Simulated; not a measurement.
# O6Rb2Na4B2, a composed functional: a self-consistent calculation at fixed positions

Program: an electronic-structure code (development build), plane waves with its own PAW datasets. The cell is strained, with displaced atoms. It was generated, and needn't be a real material.

## Input

Lengths are in Å, energies in eV and positions fractional. Keys for the starting density, mixing and convergence are left out.

```yaml
crystal:
  lattice:
    - [6.11192, -0.139496, -0.068766]
    - [-0.129192, 5.763602, 0.155823]
    - [-0.062218, 0.152229, 5.548898]
  atoms:
    - { symbol: O, position: [0.253123, 0.949336, 0.660565] }
    - { symbol: O, position: [0.293339, 0.548465, 0.625547] }
    - { symbol: O, position: [0.786478, 0.025975, 0.341741] }
    - { symbol: O, position: [0.748122, 0.45224, 0.327906] }
    - { symbol: Rb, position: [0.758219, 0.750312, 0.863735] }
    - { symbol: Rb, position: [0.249558, 0.229512, 0.113852] }
    - { symbol: O, position: [0.209142, 0.736615, 0.019161] }
    - { symbol: O, position: [0.769114, 0.235645, 0.981253] }
    - { symbol: Na, position: [0.441792, 0.760417, 0.402787] }
    - { symbol: Na, position: [0.0005, 0.740847, 0.370224] }
    - { symbol: Na, position: [0.998107, 0.247394, 0.664329] }
    - { symbol: Na, position: [0.520523, 0.247543, 0.65469] }
    - { symbol: B, position: [0.263178, 0.744084, 0.793608] }
    - { symbol: B, position: [0.730175, 0.258057, 0.240807] }
kpoints:
  mp_grid: { grid: [3, 3, 3], shift: [0.0, 0.5, 0.5] }
magnetization:
  spin_polarized: false
scf:
  occupations: { method: fermi_dirac }
  lower_state_search: "off"
hamiltonian:
  pseudopotentials: { kind: paw }
  xc: { exchange: r2scan, correlation: pbesol }
basis:
  ecutwfc: 500
```

## Result

- Free energy: -16276.9068 eV per cell, -1162.6362 eV per atom (its zero depends on the PAW datasets)
- Energy extrapolated to zero smearing: -16276.9068 eV per cell
- Valence electrons: 96
- k-points at the start of the run: 14
- Spin: not polarised

Electrons near each atom are the smooth valence density's integral over a sphere (radii in Å: O 0.95, Rb 1.40, Na 1.40, B 1.15). The spheres may overlap, only waves up to 11 Å⁻¹ are summed, and the values aren't ionic charges.

| Atom | Electrons |
|---|---|
| O 1 | 5.93 |
| O 2 | 5.83 |
| O 3 | 5.80 |
| O 4 | 6.01 |
| Rb 5 | 7.50 |
| Rb 6 | 7.49 |
| O 7 | 5.95 |
| O 8 | 5.81 |
| Na 9 | 8.79 |
| Na 10 | 8.50 |
| Na 11 | 8.39 |
| Na 12 | 8.45 |
| B 13 | 5.32 |
| B 14 | 5.31 |

Long-wave Fourier components of the smooth valence density, as its integral over the cell times exp(-iG·r), in electrons:

| h k l | d, Å | Re | Im |
|---|---|---|---|
| 1 0 0 | 6.106 | 2.29 | -1.52 |
| 0 1 0 | 5.753 | 1.27 | 0.90 |
| 0 0 1 | 5.542 | -11.7 | 2.77 |
| 1 -1 0 | 4.283 | -10.3 | -0.92 |
| 1 0 -1 | 4.147 | -5.39 | 5.09 |
| 0 1 1 | 4.103 | 8.26 | -3.57 |
| 1 1 0 | 4.098 | 13.6 | 0.79 |
| 1 0 1 | 4.062 | 12.5 | -1.06 |
| 0 1 -1 | 3.888 | -7.13 | -4.79 |
| 1 -1 -1 | 3.482 | 3.53 | -3.28 |
| 1 1 1 | 3.334 | -1.09 | 0.49 |
| 1 -1 1 | 3.303 | -0.89 | -0.82 |
| 1 1 -1 | 3.257 | -4.98 | 1.21 |
| 2 0 0 | 3.053 | -12.2 | 6.59 |

This state isn't known to be the ground state.
